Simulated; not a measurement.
# Gd2As2, PBE +U: a self-consistent calculation at fixed positions

Program: an electronic-structure code (development build), plane waves with its own PAW datasets. The cell is a known structure type with other elements put in, at an estimated volume. It was generated, and needn't be a real material.

## Input

Lengths are in Å, energies in eV and positions fractional. Keys for the starting density, mixing and convergence are left out.

```yaml
crystal:
  lattice:
    - [5.98654351, 2.99327176, 2.99327176]
    - [2.99327176, 5.98654351, 2.99327176]
    - [2.99327176, 2.99327176, 5.98654351]
  atoms:
    - { symbol: Gd, position: [0.0, 0.0, 0.0], spin: 7.0 }
    - { symbol: Gd, position: [0.5, 0.5, 0.5], spin: -7.0 }
    - { symbol: As, position: [0.25, 0.25, 0.25] }
    - { symbol: As, position: [0.75, 0.75, 0.75] }
kpoints:
  mp_grid: { grid: [5, 5, 5], shift: [0.0, 0.0, 0.0] }
magnetization:
  spin_polarized: true
scf:
  occupations: { method: fermi_dirac, width: 0.0674 }
hamiltonian:
  pseudopotentials: { kind: paw }
  xc: pbe
  hubbard:
    projectors: all-electron-ortho-atomic
    sites: [{ species: Gd, l: f, u_eff: 5.91 }]
basis:
  ecutwfc: 420
```

## Result

- Free energy: -28382.4134 eV per cell, -7095.6033 eV per atom (its zero depends on the PAW datasets)
- Energy extrapolated to zero smearing: -28382.4098 eV per cell
- Valence electrons: 66
- k-points at the start of the run: 19
- Spin: collinear
- Total spin moment of the cell: about 0.0 μB

Electrons near each atom are the smooth valence density's integral over a sphere (radii in Å: Gd 1.40, As 1.40). The spheres may overlap, only waves up to 11 Å⁻¹ are summed, and the values aren't ionic charges. The spin moments are the program's own, from other spheres that don't overlap.

| Atom | Electrons | Spin moment, μB |
|---|---|---|
| Gd 1 | 15.59 | 7.06 |
| Gd 2 | 15.59 | -7.06 |
| As 3 | 14.19 | 0.00 |
| As 4 | 14.19 | 0.00 |

Long-wave Fourier components of the smooth valence density, as its integral over the cell times exp(-iG·r), in electrons:

| h k l | d, Å | Re | Im |
|---|---|---|---|
| 2 2 2 | 3.456 | 1.01 | 0.00 |
| 0 1 1 | 3.456 | 1.01 | 0.00 |
| 1 0 1 | 3.456 | 1.01 | 0.00 |
| 1 1 0 | 3.456 | 1.01 | 0.00 |
| 1 1 2 | 2.993 | 40.8 | 0.00 |
| 1 2 1 | 2.993 | 40.8 | 0.00 |
| 2 1 1 | 2.993 | 40.8 | 0.00 |
| 2 3 3 | 2.117 | 29.2 | 0.00 |
| 3 2 3 | 2.117 | 29.2 | 0.00 |
| 3 3 2 | 2.117 | 29.2 | 0.00 |
| 0 1 -1 | 2.117 | 29.2 | 0.00 |
| 1 0 -1 | 2.117 | 29.2 | 0.00 |
| 1 -1 0 | 2.117 | 29.2 | 0.00 |
| 4 3 3 | 1.805 | -1.69 | 0.00 |

This state isn't known to be the ground state.
